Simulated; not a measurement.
# C2As4In2K4, a composed functional: a self-consistent calculation at fixed positions

Program: an electronic-structure code (development build), plane waves with its own PAW datasets. The cell is a known structure type with other elements put in, then strained and with its atoms displaced. It was generated, and needn't be a real material.

## Input

Lengths are in Å, energies in eV and positions fractional. Keys for the starting density, mixing and convergence are left out.

```yaml
crystal:
  lattice:
    - [-0.090694, -0.072508, 6.736331]
    - [6.889515, -0.172495, -0.090534]
    - [3.295367, 7.516206, -3.495146]
  atoms:
    - { symbol: C, position: [0.235402, 0.00531, 0.000781] }
    - { symbol: C, position: [0.756169, 0.996471, 0.012777] }
    - { symbol: As, position: [0.627074, 0.601702, 0.209271] }
    - { symbol: As, position: [0.397917, 0.394593, 0.794301] }
    - { symbol: As, position: [0.905009, 0.813699, 0.792401] }
    - { symbol: As, position: [0.102955, 0.18648, 0.19534] }
    - { symbol: In, position: [0.752439, 0.488456, 0.994915] }
    - { symbol: In, position: [0.256968, 0.48337, 0.007826] }
    - { symbol: K, position: [0.832867, 0.416372, 0.65937] }
    - { symbol: K, position: [0.176952, 0.587585, 0.344778] }
    - { symbol: K, position: [0.672249, 0.050467, 0.350334] }
    - { symbol: K, position: [0.312743, 0.948508, 0.64548] }
kpoints:
  mp_grid: { grid: [3, 3, 3], shift: [0.5, 0.5, 0.0] }
magnetization:
  spin_polarized: false
scf:
  occupations: { method: fermi_dirac }
  lower_state_search: "off"
hamiltonian:
  pseudopotentials: { kind: paw }
  xc: { exchange: r2scan, correlation: pbesol }
basis:
  ecutwfc: 500
```

## Result

- Free energy: -37402.9111 eV per cell, -3116.9093 eV per atom (its zero depends on the PAW datasets)
- Energy extrapolated to zero smearing: -37402.8148 eV per cell
- Valence electrons: 130
- k-points at the start of the run: 14
- Spin: not polarised

Electrons near each atom are the smooth valence density's integral over a sphere (radii in Å: C 1.06, As 1.40, In 1.40, K 1.40). The spheres may overlap, only waves up to 11 Å⁻¹ are summed, and the values aren't ionic charges.

| Atom | Electrons |
|---|---|
| C 1 | 2.96 |
| C 2 | 2.94 |
| As 3 | 13.94 |
| As 4 | 14.01 |
| As 5 | 13.89 |
| As 6 | 13.97 |
| In 7 | 11.48 |
| In 8 | 11.46 |
| K 9 | 7.84 |
| K 10 | 7.83 |
| K 11 | 7.83 |
| K 12 | 7.82 |

Long-wave Fourier components of the smooth valence density, as its integral over the cell times exp(-iG·r), in electrons:

| h k l | d, Å | Re | Im |
|---|---|---|---|
| 0 0 1 | 7.558 | 28.5 | -0.26 |
| 0 1 0 | 6.387 | -25.0 | -2.04 |
| 1 0 -1 | 6.203 | -0.07 | -0.26 |
| 0 1 1 | 6.145 | -24.3 | -3.39 |
| 1 0 0 | 6.100 | 2.46 | 0.57 |
| 1 -1 -1 | 4.880 | 0.67 | -0.33 |
| 1 1 0 | 4.748 | -1.38 | -0.31 |
| 0 1 -1 | 4.168 | -11.5 | -2.94 |
| 1 -1 0 | 4.137 | 26.0 | -2.90 |
| 1 1 -1 | 4.116 | 24.0 | -2.73 |
| 1 0 -2 | 4.078 | 0.66 | 0.67 |
| 1 -1 -2 | 4.063 | -22.9 | 4.09 |
| 1 0 1 | 3.991 | 2.30 | 0.26 |
| 0 1 2 | 3.969 | -10.1 | -3.52 |

This state isn't known to be the ground state.
